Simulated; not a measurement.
# CaNi4P3, PBE: a self-consistent calculation at fixed positions

Program: an electronic-structure code (development build), plane waves with its own PAW datasets. The cell is a known structure type with other elements put in, at an estimated volume. It was generated, and needn't be a real material.

## Input

Lengths are in Å, energies in eV and positions fractional. Keys for the starting density, mixing and convergence are left out.

```yaml
crystal:
  lattice:
    - [3.932237, 0.0, 0.0]
    - [0.0, 3.932237, 0.0]
    - [0.0, 0.0, 7.209215]
  atoms:
    - { symbol: Ca, position: [0.0, 0.0, 0.5] }
    - { symbol: Ni, position: [0.5, 0.0, 0.17411] }
    - { symbol: Ni, position: [0.0, 0.5, 0.17411] }
    - { symbol: Ni, position: [0.5, 0.0, 0.82589] }
    - { symbol: Ni, position: [0.0, 0.5, 0.82589] }
    - { symbol: P, position: [0.0, 0.0, 0.0] }
    - { symbol: P, position: [0.5, 0.5, 0.3508] }
    - { symbol: P, position: [0.5, 0.5, 0.6492] }
kpoints:
  mp_grid: { grid: [5, 5, 3], shift: [0.5, 0.5, 0.5] }
magnetization:
  spin_polarized: false
scf:
  occupations: { method: fermi_dirac }
  lower_state_search: "off"
hamiltonian:
  pseudopotentials: { kind: paw }
  xc: pbe
basis:
  ecutwfc: 420
```

## Result

- Free energy: -27448.3930 eV per cell, -3431.0491 eV per atom (its zero depends on the PAW datasets)
- Energy extrapolated to zero smearing: -27448.2945 eV per cell
- Valence electrons: 97
- k-points at the start of the run: 12
- Spin: not polarised

Electrons near each atom are the smooth valence density's integral over a sphere (radii in Å: Ca 1.40, Ni 1.38, P 1.39). The spheres may overlap, only waves up to 11 Å⁻¹ are summed, and the values aren't ionic charges.

| Atom | Electrons |
|---|---|
| Ca 1 | 8.66 |
| Ni 2 | 17.92 |
| Ni 3 | 17.92 |
| Ni 4 | 17.92 |
| Ni 5 | 17.92 |
| P 6 | 5.00 |
| P 7 | 4.98 |
| P 8 | 4.98 |

Long-wave Fourier components of the smooth valence density, as its integral over the cell times exp(-iG·r), in electrons:

| h k l | d, Å | Re | Im |
|---|---|---|---|
| 0 0 1 | 7.209 | 21.7 | 0.00 |
| 0 1 0 | 3.932 | 4.08 | 0.00 |
| 1 0 0 | 3.932 | 4.08 | 0.00 |
| 0 0 2 | 3.605 | -26.6 | 0.00 |
| 0 1 1 | 3.452 | -1.31 | 0.00 |
| 0 1 -1 | 3.452 | -1.31 | 0.00 |
| 1 0 1 | 3.452 | -1.31 | 0.00 |
| 1 0 -1 | 3.452 | -1.31 | 0.00 |
| 1 1 0 | 2.780 | -42.8 | 0.00 |
| 1 -1 0 | 2.780 | -42.8 | 0.00 |
| 0 1 2 | 2.657 | 7.04 | 0.00 |
| 0 1 -2 | 2.657 | 7.04 | 0.00 |
| 1 0 2 | 2.657 | 7.04 | 0.00 |
| 1 0 -2 | 2.657 | 7.04 | 0.00 |

This state isn't known to be the ground state.
